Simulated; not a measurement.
# Pd3Gd3Mg2Os, r2SCAN: a self-consistent calculation at fixed positions

Program: an electronic-structure code (development build), plane waves with its own PAW datasets. The cell is a crystal's, with a point defect. It was generated, and needn't be a real material.

## Input

Lengths are in Å, energies in eV and positions fractional. Keys for the starting density, mixing and convergence are left out.

```yaml
crystal:
  lattice:
    - [7.636589, -0.017129, -0.013832]
    - [-3.833129, 6.532546, 0.055377]
    - [-0.007452, 0.030146, 4.104399]
  atoms:
    - { symbol: Pd, position: [0.304209, 0.660639, 0.474833] }
    - { symbol: Pd, position: [0.689249, 0.320031, 0.47815] }
    - { symbol: Gd, position: [0.383116, 0.950616, 0.954312] }
    - { symbol: Gd, position: [0.534958, 0.547782, 0.984223] }
    - { symbol: Gd, position: [0.055584, 0.472283, 0.020157] }
    - { symbol: Pd, position: [0.929032, 0.963744, 0.973047] }
    - { symbol: Mg, position: [0.778226, 0.031553, 0.510315] }
    - { symbol: Os, position: [0.29363, 0.243966, 0.494707] }
    - { symbol: Mg, position: [0.993209, 0.767661, 0.488048] }
kpoints:
  mp_grid: { grid: [3, 3, 5], shift: [0.5, 0.5, 0.0] }
magnetization:
  spin_polarized: false
scf:
  occupations: { method: fermi_dirac }
  lower_state_search: standard
hamiltonian:
  pseudopotentials: { kind: paw }
  xc: r2scan
basis:
  ecutwfc: 500
```

## Result

- Free energy: -64223.9918 eV per cell, -7135.9991 eV per atom (its zero depends on the PAW datasets)
- Energy extrapolated to zero smearing: -64223.7430 eV per cell
- Valence electrons: 144
- k-points at the start of the run: 23
- Spin: not polarised

Electrons near each atom are the smooth valence density's integral over a sphere (radii in Å: Pd 1.40, Gd 1.40, Mg 1.40, Os 1.40). The spheres may overlap, only waves up to 11 Å⁻¹ are summed, and the values aren't ionic charges.

| Atom | Electrons |
|---|---|
| Pd 1 | 17.54 |
| Pd 2 | 17.29 |
| Gd 3 | 15.86 |
| Gd 4 | 15.85 |
| Gd 5 | 15.97 |
| Pd 6 | 17.32 |
| Mg 7 | 9.12 |
| Os 8 | 14.55 |
| Mg 9 | 9.02 |

Long-wave Fourier components of the smooth valence density, as its integral over the cell times exp(-iG·r), in electrons:

| h k l | d, Å | Re | Im |
|---|---|---|---|
| 1 -1 0 | 6.604 | -2.84 | 2.77 |
| 1 0 0 | 6.578 | -2.18 | -9.97 |
| 0 1 0 | 6.523 | -4.77 | 2.48 |
| 0 0 1 | 4.104 | -3.46 | 1.10 |
| 2 -1 0 | 3.818 | 8.53 | 15.0 |
| 1 -2 0 | 3.786 | 20.4 | -0.78 |
| 1 1 0 | 3.772 | 22.4 | 13.7 |
| 1 -1 -1 | 3.502 | 8.98 | 3.77 |
| 0 1 1 | 3.497 | 2.58 | 21.0 |
| 1 0 1 | 3.489 | 5.20 | -3.06 |
| 1 0 -1 | 3.475 | 6.30 | 1.03 |
| 1 -1 1 | 3.469 | 10.4 | 11.0 |
| 0 1 -1 | 3.451 | 5.86 | 4.98 |
| 2 -2 0 | 3.302 | 25.8 | -2.22 |

This state isn't known to be the ground state.
